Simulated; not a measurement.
# Ca2Mo2O8, r2SCAN with spin-orbit coupling: a self-consistent calculation at fixed positions

Program: an electronic-structure code (development build), plane waves with its own PAW datasets. The cell is strained, with displaced atoms. It was generated, and needn't be a real material.

## Input

Lengths are in Å, energies in eV and positions fractional. Keys for the starting density, mixing and convergence are left out.

```yaml
crystal:
  lattice:
    - [-2.60211918, 5.4584016, 2.60257469]
    - [2.47289896, -5.48668899, 2.61962493]
    - [2.60308521, 5.48714061, -2.66219561]
  atoms:
    - { symbol: Ca, position: [0.6161917, 0.25839683, 0.86582073] }
    - { symbol: Ca, position: [0.40250227, 0.75249879, 0.13370211] }
    - { symbol: Mo, position: [0.11997774, 0.24598832, 0.37615012] }
    - { symbol: Mo, position: [0.88349762, 0.76372473, 0.63434556] }
    - { symbol: O, position: [0.17680196, 0.11880722, 0.86945356] }
    - { symbol: O, position: [0.75881018, 0.39697286, 0.56267567] }
    - { symbol: O, position: [0.8167687, 0.86286342, 0.12664368] }
    - { symbol: O, position: [0.25168381, 0.6272344, 0.44763923] }
    - { symbol: O, position: [0.02392555, 0.32159231, 0.72601091] }
    - { symbol: O, position: [0.37494064, 0.17079428, 0.21165614] }
    - { symbol: O, position: [0.96730594, 0.68258363, 0.28463679] }
    - { symbol: O, position: [0.61022254, 0.83362191, 0.78646646] }
kpoints:
  mp_grid: { grid: [4, 5, 4], shift: [0.5, 0.5, 0.5] }
magnetization:
  noncollinear: true
  spin_orbit: true
scf:
  occupations: { method: fermi_dirac, width: 0.0169 }
hamiltonian:
  pseudopotentials: { kind: paw_fr }
  xc: r2scan
basis:
  ecutwfc: 500
```

## Result

- Free energy: -18123.5280 eV per cell, -1510.2940 eV per atom (its zero depends on the PAW datasets)
- Energy extrapolated to zero smearing: -18123.5280 eV per cell
- Valence electrons: 96
- k-points at the start of the run: 40
- Spin: spinor wavefunctions, with every site's spin moment under 0.01 μB

Electrons near each atom are the smooth valence density's integral over a sphere (radii in Å: Ca 1.40, Mo 1.40, O 0.95). The spheres may overlap, only waves up to 11 Å⁻¹ are summed, and the values aren't ionic charges.

| Atom | Electrons |
|---|---|
| Ca 1 | 8.59 |
| Ca 2 | 8.53 |
| Mo 3 | 14.48 |
| Mo 4 | 14.90 |
| O 5 | 6.05 |
| O 6 | 5.99 |
| O 7 | 5.97 |
| O 8 | 5.89 |
| O 9 | 5.70 |
| O 10 | 5.75 |
| O 11 | 5.70 |
| O 12 | 5.72 |

Long-wave Fourier components of the smooth valence density, as its integral over the cell times exp(-iG·r), in electrons:

| h k l | d, Å | Re | Im |
|---|---|---|---|
| 1 -1 1 | 5.473 | 2.78 | -0.98 |
| 0 1 -1 | 4.732 | 9.13 | -0.22 |
| 1 0 0 | 4.692 | 11.1 | 0.56 |
| 1 -1 0 | 4.603 | 8.15 | -0.12 |
| 0 0 1 | 4.603 | -6.29 | 0.99 |
| 1 0 -1 | 3.700 | -0.02 | 0.03 |
| 0 1 0 | 3.580 | 0.82 | 0.99 |
| 0 1 -2 | 3.076 | -28.4 | 0.05 |
| 2 -1 0 | 3.054 | 25.6 | -1.61 |
| 1 -2 1 | 3.006 | 26.4 | -0.48 |
| 1 -2 2 | 3.006 | -6.77 | 0.16 |
| 1 0 1 | 2.985 | -28.3 | 1.40 |
| 2 -1 1 | 2.975 | -6.89 | -0.06 |
| 2 -2 1 | 2.962 | 6.95 | -0.60 |

This state isn't known to be the ground state.
